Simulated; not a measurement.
# ZnAl2Se4, PBE: a self-consistent calculation at fixed positions

Program: an electronic-structure code (development build), plane waves with its own PAW datasets. The cell is strained, with displaced atoms. It was generated, and needn't be a real material.

## Input

Lengths are in Å, energies in eV and positions fractional. Keys for the starting density, mixing and convergence are left out.

```yaml
crystal:
  lattice:
    - [-0.005538, 5.544689, -0.08812]
    - [5.403491, -0.005538, 0.012856]
    - [2.686245, 2.856847, -5.618795]
  atoms:
    - { symbol: Zn, position: [0.9355, 0.960523, 0.98125] }
    - { symbol: Al, position: [0.715625, 0.252254, 0.488785] }
    - { symbol: Se, position: [0.398495, 0.398509, 0.741989] }
    - { symbol: Se, position: [0.610543, 0.143606, 0.241727] }
    - { symbol: Se, position: [0.878487, 0.887559, 0.738946] }
    - { symbol: Se, position: [0.113216, 0.63665, 0.286433] }
    - { symbol: Al, position: [0.490694, 0.445691, 0.972896] }
kpoints:
  mp_grid: { grid: [4, 4, 3], shift: [0.0, 0.5, 0.5] }
magnetization:
  spin_polarized: false
scf:
  occupations: { method: fermi_dirac }
  lower_state_search: "off"
hamiltonian:
  pseudopotentials: { kind: paw }
  xc: pbe
basis:
  ecutwfc: 420
```

## Result

- Free energy: -26272.5474 eV per cell, -3753.2211 eV per atom (its zero depends on the PAW datasets)
- Energy extrapolated to zero smearing: -26272.5474 eV per cell
- Valence electrons: 82
- k-points at the start of the run: 24
- Spin: not polarised

Electrons near each atom are the smooth valence density's integral over a sphere (radii in Å: Zn 1.40, Al 1.40, Se 1.40). The spheres may overlap, only waves up to 11 Å⁻¹ are summed, and the values aren't ionic charges.

| Atom | Electrons |
|---|---|
| Zn 1 | 11.65 |
| Al 2 | 2.34 |
| Se 3 | 15.42 |
| Se 4 | 15.28 |
| Se 5 | 15.42 |
| Se 6 | 14.95 |
| Al 7 | 2.70 |

Long-wave Fourier components of the smooth valence density, as its integral over the cell times exp(-iG·r), in electrons:

| h k l | d, Å | Re | Im |
|---|---|---|---|
| 0 0 1 | 5.579 | 6.29 | 1.73 |
| 1 0 1 | 5.027 | 3.43 | 4.81 |
| 1 0 0 | 4.903 | 6.34 | 6.50 |
| 0 1 0 | 4.872 | 7.33 | 0.93 |
| 0 1 1 | 4.854 | 9.08 | 0.93 |
| 1 -1 0 | 3.873 | 9.62 | -2.78 |
| 1 1 1 | 3.865 | 6.58 | 7.89 |
| 1 -1 1 | 3.220 | 5.53 | 47.7 |
| 1 1 2 | 3.205 | 0.48 | -37.0 |
| 1 1 0 | 3.150 | 12.6 | 50.0 |
| 1 -1 -1 | 3.144 | 14.8 | -43.9 |
| 1 0 2 | 3.135 | 12.6 | 8.08 |
| 0 1 -1 | 3.070 | 11.0 | -0.77 |
| 0 1 2 | 3.057 | 3.16 | -0.28 |

This state isn't known to be the ground state.
